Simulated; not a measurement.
# NbC3N3, HSE06: a self-consistent calculation at fixed positions

Program: an electronic-structure code (development build), plane waves with its own PAW datasets. The system is an isolated atom, molecule or cluster in a periodic box.

## Input

Lengths are in Å, energies in eV and positions fractional. Keys for the starting density, mixing and convergence are left out.

```yaml
crystal:
  lattice:
    - [15.928725, 0.0, 0.0]
    - [0.0, 15.928725, 0.0]
    - [0.0, 0.0, 15.928725]
  atoms:
    - { symbol: Nb, position: [0.5, 0.5, 0.5] }
    - { symbol: C, position: [0.63739398, 0.5, 0.556443757] }
    - { symbol: "N", position: [0.704755576, 0.5, 0.584117033] }
    - { symbol: C, position: [0.43130301, 0.618986677, 0.556443757] }
    - { symbol: "N", position: [0.397622212, 0.677323531, 0.584117033] }
    - { symbol: C, position: [0.43130301, 0.381013323, 0.556443757] }
    - { symbol: "N", position: [0.397622212, 0.322676469, 0.584117033] }
kpoints:
  mp_grid: { grid: [1, 1, 1], shift: [0, 0, 0] }
magnetization:
  spin_polarized: false
scf:
  occupations: { method: fermi_dirac }
hamiltonian:
  pseudopotentials: { kind: paw }
  xc: hse06
basis:
  ecutwfc: 420
```

## Result

- Free energy: -6448.9613 eV per cell, -921.2802 eV per atom (its zero depends on the PAW datasets)
- Valence electrons: 40
- k-points at the start of the run: 1
- Spin: not polarised

Electrons near each atom are the smooth valence density's integral over a sphere (radii in Å: Nb 1.40, C 1.06, N 1.02). The spheres may overlap, only waves up to 11 Å⁻¹ are summed, and the values aren't ionic charges.

| Atom | Electrons |
|---|---|
| Nb 1 | 10.79 |
| C 2 | 4.58 |
| N 3 | 5.20 |
| C 4 | 4.58 |
| N 5 | 5.20 |
| C 6 | 4.58 |
| N 7 | 5.20 |

Long-wave Fourier components of the smooth valence density, as its integral over the cell times exp(-iG·r), in electrons:

| h k l | d, Å | Re | Im |
|---|---|---|---|
| 0 0 1 | 15.929 | -36.3 | 12.0 |
| 0 1 0 | 15.929 | -31.3 | 0.00 |
| 1 0 0 | 15.929 | -31.3 | -1.55 |
| 0 1 1 | 11.263 | 28.7 | -8.18 |
| 0 1 -1 | 11.263 | 28.7 | 8.18 |
| 1 0 1 | 11.263 | 29.4 | -6.85 |
| 1 0 -1 | 11.263 | 28.0 | 9.52 |
| 1 1 0 | 11.263 | 24.2 | -2.77 |
| 1 -1 0 | 11.263 | 24.2 | -2.77 |
| 1 1 1 | 9.197 | -21.3 | 7.52 |
| 1 1 -1 | 9.197 | -23.8 | -2.75 |
| 1 -1 1 | 9.197 | -21.3 | 7.52 |
| 1 -1 -1 | 9.197 | -23.8 | -2.75 |
| 0 0 2 | 7.964 | 26.6 | -20.2 |

This state isn't known to be the ground state.
